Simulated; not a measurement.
# Co2Pt4Cr2, r2SCAN: a self-consistent calculation at fixed positions

Program: an electronic-structure code (development build), plane waves with its own PAW datasets. The cell is disordered. It was generated, and needn't be a real material.

## Input

Lengths are in Å, energies in eV and positions fractional. Keys for the starting density, mixing and convergence are left out.

```yaml
crystal:
  lattice:
    - [5.844934, -0.104054, 0.33005]
    - [-0.34581, 4.238782, 0.871545]
    - [0.666539, 1.062206, 5.000773]
  atoms:
    - { symbol: Co, position: [0.190475, 0.884316, 0.533344] }
    - { symbol: Co, position: [0.403984, 0.433012, 0.862524] }
    - { symbol: Pt, position: [0.865321, 0.572545, 0.455436] }
    - { symbol: Pt, position: [0.610098, 0.985069, 0.508003] }
    - { symbol: Pt, position: [0.706854, 0.075835, 0.928293] }
    - { symbol: Pt, position: [0.475351, 0.540628, 0.32763] }
    - { symbol: Cr, position: [0.216272, 0.843937, 0.013111] }
    - { symbol: Cr, position: [0.002976, 0.248351, 0.165104] }
kpoints:
  mp_grid: { grid: [3, 5, 4], shift: [0.5, 0.0, 0.0] }
magnetization:
  spin_polarized: false
scf:
  occupations: { method: gaussian, width: 0.0977 }
  lower_state_search: "off"
hamiltonian:
  pseudopotentials: { kind: paw }
  xc: r2scan
basis:
  ecutwfc: 500
```

## Result

- Free energy: -67169.7459 eV per cell, -8396.2182 eV per atom (its zero depends on the PAW datasets)
- Energy extrapolated to zero smearing: -67169.7170 eV per cell
- Valence electrons: 134
- k-points at the start of the run: 31
- Spin: not polarised

Electrons near each atom are the smooth valence density's integral over a sphere (radii in Å: Co 1.39, Pt 1.40, Cr 1.40). The spheres may overlap, only waves up to 11 Å⁻¹ are summed, and the values aren't ionic charges.

| Atom | Electrons |
|---|---|
| Co 1 | 16.81 |
| Co 2 | 16.99 |
| Pt 3 | 17.41 |
| Pt 4 | 17.55 |
| Pt 5 | 17.28 |
| Pt 6 | 17.38 |
| Cr 7 | 13.59 |
| Cr 8 | 13.65 |

Long-wave Fourier components of the smooth valence density, as its integral over the cell times exp(-iG·r), in electrons:

| h k l | d, Å | Re | Im |
|---|---|---|---|
| 1 0 0 | 5.675 | -13.2 | -1.53 |
| 0 0 1 | 4.627 | -9.33 | -6.26 |
| 1 0 1 | 4.079 | 2.59 | -19.0 |
| 0 1 0 | 3.947 | 4.05 | 6.10 |
| 0 1 1 | 3.890 | 3.16 | -11.1 |
| 1 -1 0 | 3.535 | -7.29 | 3.50 |
| 1 1 1 | 3.249 | -4.86 | 13.2 |
| 1 0 -1 | 3.237 | -3.36 | 2.26 |
| 1 -1 -1 | 3.170 | -0.19 | 22.4 |
| 1 1 0 | 3.008 | 20.4 | 3.88 |
| 2 0 0 | 2.837 | -2.26 | -3.04 |
| 2 0 1 | 2.716 | -4.26 | -11.2 |
| 1 -1 1 | 2.549 | 9.64 | 14.7 |
| 0 1 -1 | 2.534 | -0.74 | -24.6 |

This state isn't known to be the ground state.
